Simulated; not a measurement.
# Ir2Ga2, PBE: a self-consistent calculation at fixed positions

Program: an electronic-structure code (development build), plane waves with its own PAW datasets. The cell is strained, with displaced atoms. It was generated, and needn't be a real material.

## Input

Lengths are in Å, energies in eV and positions fractional. Keys for the starting density, mixing and convergence are left out.

```yaml
crystal:
  lattice:
    - [6.072423, 0.026422, 0.060539]
    - [0.013211, 3.03717, 0.036783]
    - [0.030269, 0.036783, 2.992296]
  atoms:
    - { symbol: Ir, position: [0.19537, 0.481214, 0.347984] }
    - { symbol: Ir, position: [0.725398, 0.565677, 0.443617] }
    - { symbol: Ga, position: [0.994572, 0.031902, 0.021319] }
    - { symbol: Ga, position: [0.525978, 0.912496, 0.937912] }
kpoints:
  mp_grid: { grid: [3, 6, 6], shift: [0.5, 0.5, 0.5] }
magnetization:
  spin_polarized: false
scf:
  occupations: { method: fermi_dirac }
  lower_state_search: "off"
hamiltonian:
  pseudopotentials: { kind: paw }
  xc: pbe
basis:
  ecutwfc: 420
```

## Result

- Free energy: -31434.8544 eV per cell, -7858.7136 eV per atom (its zero depends on the PAW datasets)
- Energy extrapolated to zero smearing: -31434.8367 eV per cell
- Valence electrons: 60
- k-points at the start of the run: 54
- Spin: not polarised

Electrons near each atom are the smooth valence density's integral over a sphere (radii in Å: Ir 1.40, Ga 1.40). The spheres may overlap, only waves up to 11 Å⁻¹ are summed, and the values aren't ionic charges.

| Atom | Electrons |
|---|---|
| Ir 1 | 16.36 |
| Ir 2 | 16.48 |
| Ga 3 | 13.22 |
| Ga 4 | 12.94 |

Long-wave Fourier components of the smooth valence density, as its integral over the cell times exp(-iG·r), in electrons:

| h k l | d, Å | Re | Im |
|---|---|---|---|
| 1 0 0 | 6.071 | 2.87 | 2.96 |
| 0 1 0 | 3.036 | -2.57 | 5.90 |
| 2 0 0 | 3.036 | 0.36 | -12.0 |
| 0 0 1 | 2.991 | 2.30 | -9.44 |
| 1 1 0 | 2.725 | -5.88 | -5.37 |
| 1 -1 0 | 2.707 | 4.76 | 8.81 |
| 1 0 1 | 2.705 | -4.05 | -8.29 |
| 1 0 -1 | 2.662 | 4.50 | 4.44 |
| 0 1 1 | 2.157 | 20.8 | 8.80 |
| 2 1 0 | 2.156 | 25.3 | 4.65 |
| 2 0 1 | 2.152 | 19.2 | 10.3 |
| 2 -1 0 | 2.138 | 21.8 | 4.01 |
| 2 0 -1 | 2.110 | 24.7 | -5.19 |
| 0 1 -1 | 2.106 | 22.9 | -8.24 |

This state isn't known to be the ground state.
